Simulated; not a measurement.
# CuO2Ag2, a composed functional: a self-consistent calculation at fixed positions

Program: an electronic-structure code (development build), plane waves with its own PAW datasets. The cell is a known structure type with other elements put in, at an estimated volume. It was generated, and needn't be a real material.

## Input

Lengths are in Å, energies in eV and positions fractional. Keys for the starting density, mixing and convergence are left out.

```yaml
crystal:
  lattice:
    - [0.0, 3.00605, 0.0]
    - [4.552226, 0.0, 0.0]
    - [2.276113, 1.503025, -4.945575]
  atoms:
    - { symbol: Cu, position: [0.0, 0.0, 0.0], spin: 1.0 }
    - { symbol: O, position: [0.3627, 0.8627, 0.2746], spin: 0.0 }
    - { symbol: O, position: [0.6373, 0.1373, 0.7254], spin: 0.0 }
    - { symbol: Ag, position: [0.35758, 0.35758, 0.28484], spin: 0.0 }
    - { symbol: Ag, position: [0.64242, 0.64242, 0.71516], spin: 0.0 }
kpoints:
  mp_grid: { grid: [6, 4, 4], shift: [0, 0, 0] }
magnetization:
  spin_polarized: true
scf:
  occupations: { method: fermi_dirac, width: 0.1095 }
hamiltonian:
  pseudopotentials: { kind: paw }
  xc:
    exchange: pbe
    correlation: pbe
    exx: { coeff: 0.419, omega: 0.319 }
basis:
  ecutwfc: 420
```

## Result

- Free energy: -22945.7628 eV per cell, -4589.1526 eV per atom (its zero depends on the PAW datasets)
- Energy extrapolated to zero smearing: -22945.7593 eV per cell
- Valence electrons: 69
- k-points at the start of the run: 34
- Spin: collinear
- Total spin moment of the cell: about 1.0 μB

Electrons near each atom are the smooth valence density's integral over a sphere (radii in Å: Cu 1.40, O 0.95, Ag 1.40). The spheres may overlap, only waves up to 11 Å⁻¹ are summed, and the values aren't ionic charges. The spin moments are the program's own, from other spheres that don't overlap.

| Atom | Electrons | Spin moment, μB |
|---|---|---|
| Cu 1 | 18.68 | 0.77 |
| O 2 | 5.64 | 0.14 |
| O 3 | 5.64 | 0.14 |
| Ag 4 | 17.99 | 0.00 |
| Ag 5 | 17.99 | 0.00 |

Long-wave Fourier components of the smooth valence density, as its integral over the cell times exp(-iG·r), in electrons:

| h k l | d, Å | Re | Im |
|---|---|---|---|
| 0 0 1 | 4.946 | 8.18 | 0.00 |
| 0 1 0 | 4.135 | 4.04 | 0.00 |
| 0 1 1 | 4.135 | 4.04 | 0.00 |
| 1 0 0 | 2.876 | -6.95 | 0.00 |
| 1 0 1 | 2.876 | -6.95 | 0.00 |
| 0 1 2 | 2.670 | 27.4 | 0.00 |
| 0 1 -1 | 2.670 | 27.4 | 0.00 |
| 1 1 1 | 2.509 | 27.3 | 0.00 |
| 1 -1 0 | 2.509 | 27.3 | 0.00 |
| 0 0 2 | 2.473 | -13.8 | 0.00 |
| 0 2 1 | 2.276 | 39.5 | 0.00 |
| 1 1 0 | 2.237 | 9.23 | 0.00 |
| 1 1 2 | 2.237 | 9.23 | 0.00 |
| 1 -1 1 | 2.237 | 9.23 | 0.00 |

This state isn't known to be the ground state.
